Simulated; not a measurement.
# Tm2As2Mn2F2, a composed functional: a self-consistent calculation at fixed positions

Program: an electronic-structure code (development build), plane waves with its own PAW datasets. The cell is a known structure type with other elements put in, at an estimated volume. It was generated, and needn't be a real material.

## Input

Lengths are in Å, energies in eV and positions fractional. Keys for the starting density, mixing and convergence are left out.

```yaml
crystal:
  lattice:
    - [3.961489, 0.0, 0.0]
    - [0.0, 3.961489, 0.0]
    - [0.0, 0.0, 8.729487]
  atoms:
    - { symbol: Tm, position: [0.5, 0.0, 0.34531] }
    - { symbol: Tm, position: [0.0, 0.5, 0.65469] }
    - { symbol: As, position: [0.0, 0.5, 0.1684] }
    - { symbol: As, position: [0.5, 0.0, 0.8316] }
    - { symbol: Mn, position: [0.0, 0.0, 0.0] }
    - { symbol: Mn, position: [0.5, 0.5, 0.0] }
    - { symbol: F, position: [0.5, 0.5, 0.5] }
    - { symbol: F, position: [0.0, 0.0, 0.5] }
kpoints:
  mp_grid: { grid: [5, 5, 2], shift: [0.0, 0.0, 0.5] }
magnetization:
  spin_polarized: false
scf:
  occupations: { method: fermi_dirac }
  lower_state_search: "off"
hamiltonian:
  pseudopotentials: { kind: paw }
  xc: { exchange: pbe, correlation: none }
basis:
  ecutwfc: 420
```

## Result

- Free energy: -44567.6481 eV per cell, -5570.9560 eV per atom (its zero depends on the PAW datasets)
- Energy extrapolated to zero smearing: -44567.1661 eV per cell
- Valence electrons: 120
- k-points at the start of the run: 6
- Spin: not polarised

Electrons near each atom are the smooth valence density's integral over a sphere (radii in Å: Tm 1.40, As 1.40, Mn 1.40, F 0.96). The spheres may overlap, only waves up to 11 Å⁻¹ are summed, and the values aren't ionic charges.

| Atom | Electrons |
|---|---|
| Tm 1 | 20.82 |
| Tm 2 | 20.82 |
| As 3 | 14.37 |
| As 4 | 14.37 |
| Mn 5 | 14.62 |
| Mn 6 | 14.62 |
| F 7 | 6.74 |
| F 8 | 6.74 |

Long-wave Fourier components of the smooth valence density, as its integral over the cell times exp(-iG·r), in electrons:

| h k l | d, Å | Re | Im |
|---|---|---|---|
| 0 0 1 | 8.729 | 4.56 | 0.00 |
| 0 0 2 | 4.365 | 10.9 | 0.00 |
| 0 1 1 | 3.607 | 0.00 | -9.01 |
| 0 1 -1 | 3.607 | 0.00 | 9.01 |
| 1 0 1 | 3.607 | 0.00 | 9.01 |
| 1 0 -1 | 3.607 | 0.00 | -9.01 |
| 0 1 2 | 2.933 | 0.00 | 46.0 |
| 0 1 -2 | 2.933 | 0.00 | -46.0 |
| 1 0 2 | 2.933 | 0.00 | -46.0 |
| 1 0 -2 | 2.933 | 0.00 | 46.0 |
| 0 0 3 | 2.910 | 20.2 | 0.00 |
| 1 1 0 | 2.801 | -19.2 | 0.00 |
| 1 -1 0 | 2.801 | -19.2 | 0.00 |
| 1 1 1 | 2.667 | 16.5 | 0.00 |

This state isn't known to be the ground state.
